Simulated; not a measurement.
# BaNi2Ga2, a composed functional: a self-consistent calculation at fixed positions

Program: an electronic-structure code (development build), plane waves with its own PAW datasets. The cell is a known structure type with other elements put in, at an estimated volume. It was generated, and needn't be a real material.

## Input

Lengths are in Å, energies in eV and positions fractional. Keys for the starting density, mixing and convergence are left out.

```yaml
crystal:
  lattice:
    - [0.0, 4.268207, 0.0]
    - [4.268207, 0.0, 0.0]
    - [2.134103, 2.134103, -5.629398]
  atoms:
    - { symbol: Ba, position: [0.0, 0.0, 0.0] }
    - { symbol: Ni, position: [0.75, 0.25, 0.5] }
    - { symbol: Ni, position: [0.25, 0.75, 0.5] }
    - { symbol: Ga, position: [0.33842, 0.33842, 0.32316] }
    - { symbol: Ga, position: [0.66158, 0.66158, 0.67684] }
kpoints:
  mp_grid: { grid: [5, 5, 3], shift: [0.5, 0.5, 0.0] }
magnetization:
  spin_polarized: false
scf:
  occupations: { method: cold, width: 0.1116 }
  lower_state_search: "off"
hamiltonian:
  pseudopotentials: { kind: paw }
  xc: { exchange: r2scan, correlation: pbe }
basis:
  ecutwfc: 500
```

## Result

- Free energy: -25234.1112 eV per cell, -5046.8222 eV per atom (its zero depends on the PAW datasets)
- Energy extrapolated to zero smearing: -25234.1121 eV per cell
- Valence electrons: 72
- k-points at the start of the run: 24
- Spin: not polarised

Electrons near each atom are the smooth valence density's integral over a sphere (radii in Å: Ba 1.40, Ni 1.38, Ga 1.40). The spheres may overlap, only waves up to 11 Å⁻¹ are summed, and the values aren't ionic charges.

| Atom | Electrons |
|---|---|
| Ba 1 | 7.34 |
| Ni 2 | 17.74 |
| Ni 3 | 17.74 |
| Ga 4 | 12.28 |
| Ga 5 | 12.28 |

Long-wave Fourier components of the smooth valence density, as its integral over the cell times exp(-iG·r), in electrons:

| h k l | d, Å | Re | Im |
|---|---|---|---|
| 0 0 1 | 5.629 | -36.3 | 0.00 |
| 0 1 0 | 3.991 | -5.81 | 0.00 |
| 1 0 0 | 3.991 | -5.81 | 0.00 |
| 0 1 1 | 3.991 | -5.82 | 0.00 |
| 1 0 1 | 3.991 | -5.82 | 0.00 |
| 1 -1 0 | 3.018 | -5.66 | 0.00 |
| 1 1 1 | 3.018 | -5.65 | 0.00 |
| 0 1 2 | 2.818 | 20.4 | 0.00 |
| 1 0 2 | 2.818 | 20.4 | 0.00 |
| 0 1 -1 | 2.818 | 20.4 | 0.00 |
| 1 0 -1 | 2.818 | 20.4 | 0.00 |
| 0 0 2 | 2.815 | 18.6 | 0.00 |
| 1 1 2 | 2.660 | 20.8 | 0.00 |
| 1 1 0 | 2.660 | 20.8 | 0.00 |

This state isn't known to be the ground state.
